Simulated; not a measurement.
# Cl4Os, r2SCAN: a self-consistent calculation at fixed positions

Program: an electronic-structure code (development build), plane waves with its own PAW datasets. The cell is strained, with displaced atoms. It was generated, and needn't be a real material.

## Input

Lengths are in Å, energies in eV and positions fractional. Keys for the starting density, mixing and convergence are left out.

```yaml
crystal:
  lattice:
    - [4.01072, 4.236338, -0.017983]
    - [3.99478, -4.221158, -0.01854]
    - [0.016398, -0.000238, -3.59053]
  atoms:
    - { symbol: Cl, position: [0.20366, 0.780762, 0.547734] }
    - { symbol: Cl, position: [0.827582, 0.194936, 0.466906] }
    - { symbol: Os, position: [0.036513, 0.977344, 0.092612] }
    - { symbol: Cl, position: [0.318109, 0.2672, 0.99186] }
    - { symbol: Cl, position: [0.669869, 0.684335, 0.979001] }
kpoints:
  mp_grid: { grid: [3, 3, 5], shift: [0.0, 0.0, 0.0] }
magnetization:
  spin_polarized: false
scf:
  occupations: { method: fermi_dirac }
  lower_state_search: "off"
hamiltonian:
  pseudopotentials: { kind: paw }
  xc: r2scan
basis:
  ecutwfc: 500
```

## Result

- Free energy: -15732.9413 eV per cell, -3146.5883 eV per atom (its zero depends on the PAW datasets)
- Energy extrapolated to zero smearing: -15732.8469 eV per cell
- Valence electrons: 44
- k-points at the start of the run: 23
- Spin: not polarised

Electrons near each atom are the smooth valence density's integral over a sphere (radii in Å: Cl 1.28, Os 1.40). The spheres may overlap, only waves up to 11 Å⁻¹ are summed, and the values aren't ionic charges.

| Atom | Electrons |
|---|---|
| Cl 1 | 6.27 |
| Cl 2 | 6.23 |
| Os 3 | 14.68 |
| Cl 4 | 6.17 |
| Cl 5 | 6.08 |

Long-wave Fourier components of the smooth valence density, as its integral over the cell times exp(-iG·r), in electrons:

| h k l | d, Å | Re | Im |
|---|---|---|---|
| 1 0 0 | 5.825 | 12.1 | -3.55 |
| 0 1 0 | 5.803 | 13.3 | 1.69 |
| 1 -1 0 | 4.229 | 12.8 | -3.97 |
| 1 1 0 | 4.003 | 13.3 | -2.63 |
| 0 0 1 | 3.590 | 8.95 | -4.67 |
| 1 0 1 | 3.065 | 1.88 | -6.95 |
| 0 1 1 | 3.062 | 2.65 | -4.47 |
| 1 0 -1 | 3.047 | 1.43 | 3.51 |
| 0 1 -1 | 3.044 | 5.17 | 5.93 |
| 2 0 0 | 2.912 | -0.72 | -3.37 |
| 0 2 0 | 2.901 | -2.61 | -0.17 |
| 1 -1 -1 | 2.737 | 17.1 | -0.02 |
| 1 -1 1 | 2.737 | 15.8 | -8.01 |
| 1 1 1 | 2.685 | -3.58 | -5.88 |

This state isn't known to be the ground state.
